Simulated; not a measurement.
# Si2Pd2Th, r2SCAN: a self-consistent calculation at fixed positions

Program: an electronic-structure code (development build), plane waves with its own PAW datasets. The cell is a known structure type with other elements put in, then strained and with its atoms displaced. It was generated, and needn't be a real material.

## Input

Lengths are in Å, energies in eV and positions fractional. Keys for the starting density, mixing and convergence are left out.

```yaml
crystal:
  lattice:
    - [0.118315, 4.359826, -0.141709]
    - [4.384397, 0.118315, -0.02247]
    - [2.278422, 2.409764, -5.119806]
  atoms:
    - { symbol: Si, position: [0.401506, 0.373452, 0.246986] }
    - { symbol: Si, position: [0.637613, 0.61493, 0.75424] }
    - { symbol: Pd, position: [0.757743, 0.255008, 0.470212] }
    - { symbol: Pd, position: [0.279863, 0.741152, 0.481218] }
    - { symbol: Th, position: [0.005211, 0.998159, 0.007719] }
kpoints:
  mp_grid: { grid: [5, 5, 4], shift: [0.0, 0.5, 0.0] }
magnetization:
  spin_polarized: false
scf:
  occupations: { method: methfessel_paxton, width: 0.2045 }
  lower_state_search: "off"
hamiltonian:
  pseudopotentials: { kind: paw }
  xc: r2scan
basis:
  ecutwfc: 500
```

## Result

- Free energy: -28498.5303 eV per cell, -5699.7061 eV per atom (its zero depends on the PAW datasets)
- Energy extrapolated to zero smearing: -28498.5312 eV per cell
- Valence electrons: 56
- k-points at the start of the run: 51
- Spin: not polarised

Electrons near each atom are the smooth valence density's integral over a sphere (radii in Å: Si 1.40, Pd 1.40, Th 1.40). The spheres may overlap, only waves up to 11 Å⁻¹ are summed, and the values aren't ionic charges.

| Atom | Electrons |
|---|---|
| Si 1 | 3.60 |
| Si 2 | 3.37 |
| Pd 3 | 17.49 |
| Pd 4 | 17.49 |
| Th 5 | 8.40 |

Long-wave Fourier components of the smooth valence density, as its integral over the cell times exp(-iG·r), in electrons:

| h k l | d, Å | Re | Im |
|---|---|---|---|
| 0 0 1 | 5.029 | -22.4 | -5.04 |
| 1 0 1 | 4.090 | 6.28 | -0.05 |
| 0 1 1 | 4.027 | 3.47 | -0.30 |
| 0 1 0 | 4.004 | 1.89 | -0.05 |
| 1 0 0 | 3.898 | 1.08 | 0.40 |
| 1 1 1 | 3.172 | -17.7 | -1.67 |
| 1 -1 0 | 3.006 | -17.3 | 2.52 |
| 1 1 2 | 2.750 | 24.2 | 3.94 |
| 1 0 2 | 2.744 | 1.18 | -1.11 |
| 0 1 2 | 2.672 | 4.31 | -0.06 |
| 0 1 -1 | 2.652 | 5.29 | -0.02 |
| 1 -1 1 | 2.627 | 23.2 | 0.21 |
| 1 1 0 | 2.620 | 23.4 | -2.24 |
| 1 0 -1 | 2.574 | 3.95 | -0.23 |

This state isn't known to be the ground state.
